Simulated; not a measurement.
# Rh2N2Y, r2SCAN with spin-orbit coupling: a self-consistent calculation at fixed positions

Program: an electronic-structure code (development build), plane waves with its own PAW datasets. The cell is a crystal's, with a point defect. It was generated, and needn't be a real material.

## Input

Lengths are in Å, energies in eV and positions fractional. Keys for the starting density, mixing and convergence are left out.

```yaml
crystal:
  lattice:
    - [-0.007782, 3.761114, -0.00488]
    - [3.747928, -0.007782, -0.005881]
    - [1.877423, 1.882765, -4.711121]
  atoms:
    - { symbol: Rh, position: [0.769116, 0.201342, 0.564237], spin: 1, spin_axis: [0.34705, 0.34804, -0.87088] }
    - { symbol: Rh, position: [0.287498, 0.712131, 0.553695], spin: 1, spin_axis: [0.34705, 0.34804, -0.87088] }
    - { symbol: "N", position: [0.336281, 0.35807, 0.28389] }
    - { symbol: "N", position: [0.629048, 0.621036, 0.820831] }
    - { symbol: "Y", position: [0.093818, 0.980949, 0.972519] }
kpoints:
  mp_grid: { grid: [5, 5, 4], shift: [0.0, 0.0, 0.5] }
magnetization:
  noncollinear: true
  spin_orbit: true
scf:
  occupations: { method: fermi_dirac, width: 0.0716 }
hamiltonian:
  pseudopotentials: { kind: paw_fr }
  xc: r2scan
basis:
  ecutwfc: 500
```

## Result

- Free energy: -17439.6249 eV per cell, -3487.9250 eV per atom (its zero depends on the PAW datasets)
- Energy extrapolated to zero smearing: -17439.5889 eV per cell
- Valence electrons: 55
- k-points at the start of the run: 100
- Spin: spinor wavefunctions, with every site's spin moment under 0.01 μB

Electrons near each atom are the smooth valence density's integral over a sphere (radii in Å: Rh 1.40, N 1.02, Y 1.40). The spheres may overlap, only waves up to 11 Å⁻¹ are summed, and the values aren't ionic charges.

| Atom | Electrons |
|---|---|
| Rh 1 | 16.67 |
| Rh 2 | 16.54 |
| N 3 | 4.62 |
| N 4 | 4.70 |
| Y 5 | 9.04 |

Long-wave Fourier components of the smooth valence density, as its integral over the cell times exp(-iG·r), in electrons:

| h k l | d, Å | Re | Im |
|---|---|---|---|
| 0 0 1 | 4.706 | -17.3 | 11.1 |
| 1 0 1 | 3.496 | -0.08 | -1.35 |
| 1 0 0 | 3.489 | -0.81 | -3.72 |
| 0 1 1 | 3.486 | 0.01 | 3.39 |
| 0 1 0 | 3.478 | 1.82 | 0.58 |
| 1 -1 0 | 2.660 | -7.89 | 5.66 |
| 1 1 1 | 2.649 | -8.42 | 3.02 |
| 1 0 2 | 2.412 | 5.55 | -2.18 |
| 0 1 2 | 2.409 | 5.08 | 0.70 |
| 1 0 -1 | 2.406 | 7.76 | -0.90 |
| 0 1 -1 | 2.402 | 6.04 | 0.40 |
| 0 0 2 | 2.353 | 11.7 | -6.90 |
| 1 -1 -1 | 2.316 | 18.8 | -4.07 |
| 1 -1 1 | 2.316 | 15.4 | -14.3 |

This state isn't known to be the ground state.
